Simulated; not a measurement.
# Ta2Co4, PBE: a self-consistent calculation at fixed positions

Program: an electronic-structure code (development build), plane waves with its own PAW datasets. The cell is a known structure type with other elements put in, at an estimated volume. It was generated, and needn't be a real material.

## Input

Lengths are in Å, energies in eV and positions fractional. Keys for the starting density, mixing and convergence are left out.

```yaml
crystal:
  lattice:
    - [0.0, 3.374321, 3.374321]
    - [3.374321, 0.0, 3.374321]
    - [3.374321, 3.374321, 0.0]
  atoms:
    - { symbol: Ta, position: [0.0, 0.0, 0.0] }
    - { symbol: Ta, position: [0.25, 0.25, 0.25] }
    - { symbol: Co, position: [0.625, 0.625, 0.625] }
    - { symbol: Co, position: [0.125, 0.625, 0.625] }
    - { symbol: Co, position: [0.625, 0.625, 0.125] }
    - { symbol: Co, position: [0.625, 0.125, 0.625] }
kpoints:
  mp_grid: { grid: [5, 5, 5], shift: [0.0, 0.0, 0.0] }
magnetization:
  spin_polarized: false
scf:
  occupations: { method: fermi_dirac }
  lower_state_search: "off"
hamiltonian:
  pseudopotentials: { kind: paw }
  xc: pbe
basis:
  ecutwfc: 420
```

## Result

- Free energy: -40370.6049 eV per cell, -6728.4341 eV per atom (its zero depends on the PAW datasets)
- Energy extrapolated to zero smearing: -40370.4480 eV per cell
- Valence electrons: 94
- k-points at the start of the run: 10
- Spin: not polarised

Electrons near each atom are the smooth valence density's integral over a sphere (radii in Å: Ta 1.40, Co 1.39). The spheres may overlap, only waves up to 11 Å⁻¹ are summed, and the values aren't ionic charges.

| Atom | Electrons |
|---|---|
| Ta 1 | 11.26 |
| Ta 2 | 11.26 |
| Co 3 | 17.14 |
| Co 4 | 17.14 |
| Co 5 | 17.14 |
| Co 6 | 17.14 |

Long-wave Fourier components of the smooth valence density, as its integral over the cell times exp(-iG·r), in electrons:

| h k l | d, Å | Re | Im |
|---|---|---|---|
| 0 0 1 | 3.896 | -11.5 | 11.5 |
| 0 1 0 | 3.896 | -11.5 | 11.5 |
| 1 0 0 | 3.896 | -11.5 | 11.5 |
| 1 1 1 | 3.896 | -11.5 | -11.5 |
| 0 1 -1 | 2.386 | 9.41 | 0.00 |
| 1 0 -1 | 2.386 | 9.41 | 0.00 |
| 1 1 2 | 2.386 | 9.41 | 0.00 |
| 1 2 1 | 2.386 | 9.41 | 0.00 |
| 1 -1 0 | 2.386 | 9.41 | 0.00 |
| 2 1 1 | 2.386 | 9.41 | 0.00 |
| 0 1 2 | 2.035 | 17.2 | 17.2 |
| 0 2 1 | 2.035 | 17.2 | 17.2 |
| 1 0 2 | 2.035 | 17.2 | 17.2 |
| 1 1 -1 | 2.035 | 17.2 | -17.2 |

This state isn't known to be the ground state.
